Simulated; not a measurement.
# ErSi2Pd2, PBE: a self-consistent calculation at fixed positions

Program: an electronic-structure code (development build), plane waves with its own PAW datasets. The cell is a known structure type with other elements put in, at an estimated volume. It was generated, and needn't be a real material.

## Input

Lengths are in Å, energies in eV and positions fractional. Keys for the starting density, mixing and convergence are left out.

```yaml
crystal:
  lattice:
    - [0.0, 4.13975689, 0.0]
    - [4.13975689, 0.0, 0.0]
    - [2.06987845, 2.06987845, -4.9438755]
  atoms:
    - { symbol: Er, position: [0.0, 0.0, 0.0], spin: 3.0 }
    - { symbol: Si, position: [0.385, 0.385, 0.23] }
    - { symbol: Si, position: [0.615, 0.615, 0.77] }
    - { symbol: Pd, position: [0.75, 0.25, 0.5], spin: 1.0 }
    - { symbol: Pd, position: [0.25, 0.75, 0.5], spin: 1.0 }
kpoints:
  mp_grid: { grid: [5, 5, 4], shift: [0.0, 0.0, 0.5] }
magnetization:
  spin_polarized: true
scf:
  occupations: { method: fermi_dirac }
hamiltonian:
  pseudopotentials: { kind: paw }
  xc: pbe
basis:
  ecutwfc: 420
```

## Result

- Free energy: -27309.0490 eV per cell, -5461.8098 eV per atom (its zero depends on the PAW datasets)
- Energy extrapolated to zero smearing: -27308.9618 eV per cell
- Valence electrons: 66
- k-points at the start of the run: 50 (the crystal's symmetry wasn't imposed)
- Spin: collinear
- Total spin moment of the cell: about 2.6 μB

Electrons near each atom are the smooth valence density's integral over a sphere (radii in Å: Er 1.40, Si 1.40, Pd 1.40). The spheres may overlap, only waves up to 11 Å⁻¹ are summed, and the values aren't ionic charges. The spin moments are the program's own, from other spheres that don't overlap.

| Atom | Electrons | Spin moment, μB |
|---|---|---|
| Er 1 | 19.88 | 2.59 |
| Si 2 | 3.74 | 0.00 |
| Si 3 | 3.74 | 0.00 |
| Pd 4 | 17.56 | 0.00 |
| Pd 5 | 17.56 | 0.00 |

Long-wave Fourier components of the smooth valence density, as its integral over the cell times exp(-iG·r), in electrons:

| h k l | d, Å | Re | Im |
|---|---|---|---|
| 0 0 1 | 4.944 | -11.3 | 0.00 |
| 0 1 1 | 3.819 | 13.8 | 0.00 |
| 1 0 1 | 3.819 | 13.8 | 0.00 |
| 0 1 0 | 3.819 | 13.8 | 0.00 |
| 1 0 0 | 3.819 | 13.8 | 0.00 |
| 1 1 1 | 2.927 | -6.63 | 0.00 |
| 1 -1 0 | 2.927 | -6.63 | 0.00 |
| 0 1 2 | 2.579 | 13.6 | 0.00 |
| 1 0 2 | 2.579 | 13.6 | 0.00 |
| 0 1 -1 | 2.579 | 13.6 | 0.00 |
| 1 0 -1 | 2.579 | 13.6 | 0.00 |
| 1 1 2 | 2.519 | 32.7 | 0.00 |
| 1 -1 1 | 2.519 | 32.7 | 0.00 |
| 1 -1 -1 | 2.519 | 32.7 | 0.00 |

This state isn't known to be the ground state. An open f shell has many self-consistent states, and a run often ends in a higher one.
